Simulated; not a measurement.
# Cl8Ag2Au2, PBE: a self-consistent calculation at fixed positions

Program: an electronic-structure code (development build), plane waves with its own PAW datasets. The cell is strained, with displaced atoms. It was generated, and needn't be a real material.

## Input

Lengths are in Å, energies in eV and positions fractional. Keys for the starting density, mixing and convergence are left out.

```yaml
crystal:
  lattice:
    - [0.046946, 4.170107, -0.004109]
    - [3.100752, -2.055381, 5.638893]
    - [10.374578, 2.206751, -5.659101]
  atoms:
    - { symbol: Cl, position: [0.315913, 0.123423, 0.151174] }
    - { symbol: Cl, position: [0.825918, 0.361588, 0.357331] }
    - { symbol: Cl, position: [0.695447, 0.87455, 0.855629] }
    - { symbol: Cl, position: [0.188075, 0.628409, 0.646449] }
    - { symbol: Cl, position: [0.219463, 0.331933, 0.909872] }
    - { symbol: Cl, position: [0.316701, 0.179093, 0.581954] }
    - { symbol: Cl, position: [0.761019, 0.662816, 0.087999] }
    - { symbol: Cl, position: [0.671141, 0.810643, 0.405342] }
    - { symbol: Ag, position: [0.744315, 0.242926, 0.74743] }
    - { symbol: Ag, position: [0.254962, 0.759942, 0.246986] }
    - { symbol: Au, position: [0.991834, 0.006072, 0.99608] }
    - { symbol: Au, position: [0.503601, 0.498401, 0.501727] }
kpoints:
  mp_grid: { grid: [5, 3, 2], shift: [0.5, 0.5, 0.0] }
magnetization:
  spin_polarized: false
scf:
  occupations: { method: fermi_dirac }
  lower_state_search: "off"
hamiltonian:
  pseudopotentials: { kind: paw }
  xc: pbe
basis:
  ecutwfc: 420
```

## Result

- Free energy: -50119.9634 eV per cell, -4176.6636 eV per atom (its zero depends on the PAW datasets)
- Energy extrapolated to zero smearing: -50119.9485 eV per cell
- Valence electrons: 132
- k-points at the start of the run: 16
- Spin: not polarised

Electrons near each atom are the smooth valence density's integral over a sphere (radii in Å: Cl 1.28, Ag 1.40, Au 1.40). The spheres may overlap, only waves up to 11 Å⁻¹ are summed, and the values aren't ionic charges.

| Atom | Electrons |
|---|---|
| Cl 1 | 6.13 |
| Cl 2 | 6.19 |
| Cl 3 | 6.21 |
| Cl 4 | 6.22 |
| Cl 5 | 6.17 |
| Cl 6 | 6.23 |
| Cl 7 | 6.12 |
| Cl 8 | 6.21 |
| Ag 9 | 17.78 |
| Ag 10 | 17.80 |
| Au 11 | 17.82 |
| Au 12 | 18.03 |

Long-wave Fourier components of the smooth valence density, as its integral over the cell times exp(-iG·r), in electrons:

| h k l | d, Å | Re | Im |
|---|---|---|---|
| 0 0 1 | 11.794 | -0.19 | 0.17 |
| 0 1 0 | 6.444 | 1.03 | -0.98 |
| 0 0 2 | 5.897 | 3.35 | -0.05 |
| 0 1 1 | 5.669 | 64.0 | 0.17 |
| 0 1 -1 | 5.641 | 2.23 | 0.99 |
| 0 1 2 | 4.363 | -2.26 | 0.15 |
| 0 1 -2 | 4.338 | -2.61 | -2.25 |
| 1 0 1 | 3.936 | 7.39 | 1.32 |
| 0 0 3 | 3.931 | -0.47 | 1.80 |
| 1 -1 1 | 3.913 | -0.28 | 2.26 |
| 1 0 0 | 3.908 | -3.36 | 0.90 |
| 1 -1 0 | 3.891 | 6.30 | 1.32 |
| 1 0 2 | 3.580 | -14.7 | 2.67 |
| 1 -1 2 | 3.560 | 45.0 | 2.32 |

This state isn't known to be the ground state.
